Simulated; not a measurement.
# P2In2, r2SCAN: a self-consistent calculation at fixed positions

Program: an electronic-structure code (development build), plane waves with its own PAW datasets. The cell is a known structure type with other elements put in, at an estimated volume. It was generated, and needn't be a real material.

## Input

Lengths are in Å, energies in eV and positions fractional. Keys for the starting density, mixing and convergence are left out.

```yaml
crystal:
  lattice:
    - [5.249391, 0.0, 0.0]
    - [0.0, 4.923142, 0.0]
    - [0.0, 0.0, 2.814931]
  atoms:
    - { symbol: P, position: [0.0, 0.5, 0.165] }
    - { symbol: P, position: [0.5, 0.0, 0.835] }
    - { symbol: In, position: [0.0, 0.0, 0.0] }
    - { symbol: In, position: [0.5, 0.5, 0.0] }
kpoints:
  mp_grid: { grid: [4, 4, 6], shift: [0.0, 0.5, 0.5] }
magnetization:
  spin_polarized: false
scf:
  occupations: { method: fermi_dirac }
  lower_state_search: "off"
hamiltonian:
  pseudopotentials: { kind: paw }
  xc: r2scan
basis:
  ecutwfc: 500
```

## Result

- Free energy: -12740.8139 eV per cell, -3185.2035 eV per atom (its zero depends on the PAW datasets)
- Energy extrapolated to zero smearing: -12740.7940 eV per cell
- Valence electrons: 36
- k-points at the start of the run: 18
- Spin: not polarised

Electrons near each atom are the smooth valence density's integral over a sphere (radii in Å: P 1.39, In 1.40). The spheres may overlap, only waves up to 11 Å⁻¹ are summed, and the values aren't ionic charges.

| Atom | Electrons |
|---|---|
| P 1 | 4.61 |
| P 2 | 4.61 |
| In 3 | 11.69 |
| In 4 | 11.69 |

Long-wave Fourier components of the smooth valence density, as its integral over the cell times exp(-iG·r), in electrons:

| h k l | d, Å | Re | Im |
|---|---|---|---|
| 1 1 0 | 3.591 | 12.4 | 0.00 |
| 1 -1 0 | 3.591 | 12.4 | 0.00 |
| 0 0 1 | 2.815 | 15.8 | 0.00 |
| 2 0 0 | 2.625 | 15.8 | 0.00 |
| 1 0 1 | 2.481 | 0.00 | -1.81 |
| 1 0 -1 | 2.481 | 0.00 | 1.81 |
| 0 2 0 | 2.462 | 14.3 | 0.00 |
| 0 1 1 | 2.444 | 0.00 | 1.72 |
| 0 1 -1 | 2.444 | 0.00 | -1.72 |
| 1 1 1 | 2.215 | 10.3 | 0.00 |
| 1 1 -1 | 2.215 | 10.3 | 0.00 |
| 1 -1 1 | 2.215 | 10.3 | 0.00 |
| 1 -1 -1 | 2.215 | 10.3 | 0.00 |
| 2 0 1 | 1.920 | 9.19 | 0.00 |

This state isn't known to be the ground state.
